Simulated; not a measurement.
# S12La8, a composed functional: a self-consistent calculation at fixed positions

Program: an electronic-structure code (development build), plane waves with its own PAW datasets. The cell is disordered. It was generated, and needn't be a real material.

## Input

Lengths are in Å, energies in eV and positions fractional. Keys for the starting density, mixing and convergence are left out.

```yaml
crystal:
  lattice:
    - [9.768049, -0.36541, 0.610053]
    - [-0.476459, 7.4573, -0.325879]
    - [1.523079, -0.76383, 7.045735]
  atoms:
    - { symbol: S, position: [0.214073, 0.958712, 0.382606] }
    - { symbol: S, position: [0.169473, 0.639315, 0.890582] }
    - { symbol: S, position: [0.994972, 0.056022, 0.084282] }
    - { symbol: S, position: [0.118518, 0.027015, 0.757824] }
    - { symbol: S, position: [0.149196, 0.684391, 0.222161] }
    - { symbol: S, position: [0.709425, 0.575357, 0.901434] }
    - { symbol: S, position: [0.872291, 0.537194, 0.263937] }
    - { symbol: S, position: [0.155027, 0.711417, 0.562462] }
    - { symbol: S, position: [0.206126, 0.309188, 0.971598] }
    - { symbol: S, position: [0.914761, 0.74749, 0.036228] }
    - { symbol: S, position: [0.665173, 0.760295, 0.196757] }
    - { symbol: S, position: [0.736893, 0.560379, 0.576269] }
    - { symbol: La, position: [0.36162, 0.264625, 0.570019] }
    - { symbol: La, position: [0.427045, 0.490032, 0.149551] }
    - { symbol: La, position: [0.942474, 0.346214, 0.875776] }
    - { symbol: La, position: [0.072672, 0.337902, 0.380171] }
    - { symbol: La, position: [0.613467, 0.144443, 0.804151] }
    - { symbol: La, position: [0.900178, 0.903575, 0.470379] }
    - { symbol: La, position: [0.700427, 0.159615, 0.268441] }
    - { symbol: La, position: [0.47526, 0.733907, 0.590485] }
kpoints:
  mp_grid: { grid: [2, 3, 3], shift: [0.0, 0.0, 0.0] }
magnetization:
  spin_polarized: false
scf:
  occupations: { method: fermi_dirac, width: 0.0351 }
  lower_state_search: "off"
hamiltonian:
  pseudopotentials: { kind: paw }
  xc:
    exchange: { pbe: { weight: 1.0, kappa: 1.107, mu: 0.2259 } }
    correlation: pbe
basis:
  ecutwfc: 420
```

## Result

- Free energy: -60966.3981 eV per cell, -3048.3199 eV per atom (its zero depends on the PAW datasets)
- Energy extrapolated to zero smearing: -60966.3641 eV per cell
- Valence electrons: 160
- k-points at the start of the run: 10
- Spin: not polarised

Electrons near each atom are the smooth valence density's integral over a sphere (radii in Å: S 1.32, La 1.40). The spheres may overlap, only waves up to 11 Å⁻¹ are summed, and the values aren't ionic charges.

| Atom | Electrons |
|---|---|
| S 1 | 5.37 |
| S 2 | 5.28 |
| S 3 | 5.42 |
| S 4 | 5.32 |
| S 5 | 5.43 |
| S 6 | 5.43 |
| S 7 | 5.49 |
| S 8 | 5.34 |
| S 9 | 5.38 |
| S 10 | 5.35 |
| S 11 | 5.41 |
| S 12 | 5.40 |
| La 13 | 8.30 |
| La 14 | 8.26 |
| La 15 | 8.33 |
| La 16 | 8.29 |
| La 17 | 8.28 |
| La 18 | 8.24 |
| La 19 | 8.26 |
| La 20 | 8.23 |

Long-wave Fourier components of the smooth valence density, as its integral over the cell times exp(-iG·r), in electrons:

| h k l | d, Å | Re | Im |
|---|---|---|---|
| 1 0 0 | 9.400 | 16.1 | 1.48 |
| 0 1 0 | 7.368 | -10.6 | -1.76 |
| 0 0 1 | 6.904 | -5.14 | -6.26 |
| 1 0 1 | 6.426 | 10.4 | -0.42 |
| 1 -1 0 | 5.984 | 6.23 | 1.84 |
| 1 1 0 | 5.630 | 1.75 | 4.75 |
| 0 1 -1 | 5.427 | -15.5 | -9.14 |
| 1 -1 1 | 5.316 | 3.61 | -1.48 |
| 1 0 -1 | 4.977 | 2.09 | 12.8 |
| 0 1 1 | 4.722 | -4.68 | -3.27 |
| 2 0 0 | 4.700 | 0.20 | -9.24 |
| 1 1 1 | 4.477 | 8.01 | -0.20 |
| 2 0 1 | 4.468 | 5.29 | -2.05 |
| 1 1 -1 | 4.258 | -5.78 | 4.45 |

This state isn't known to be the ground state.
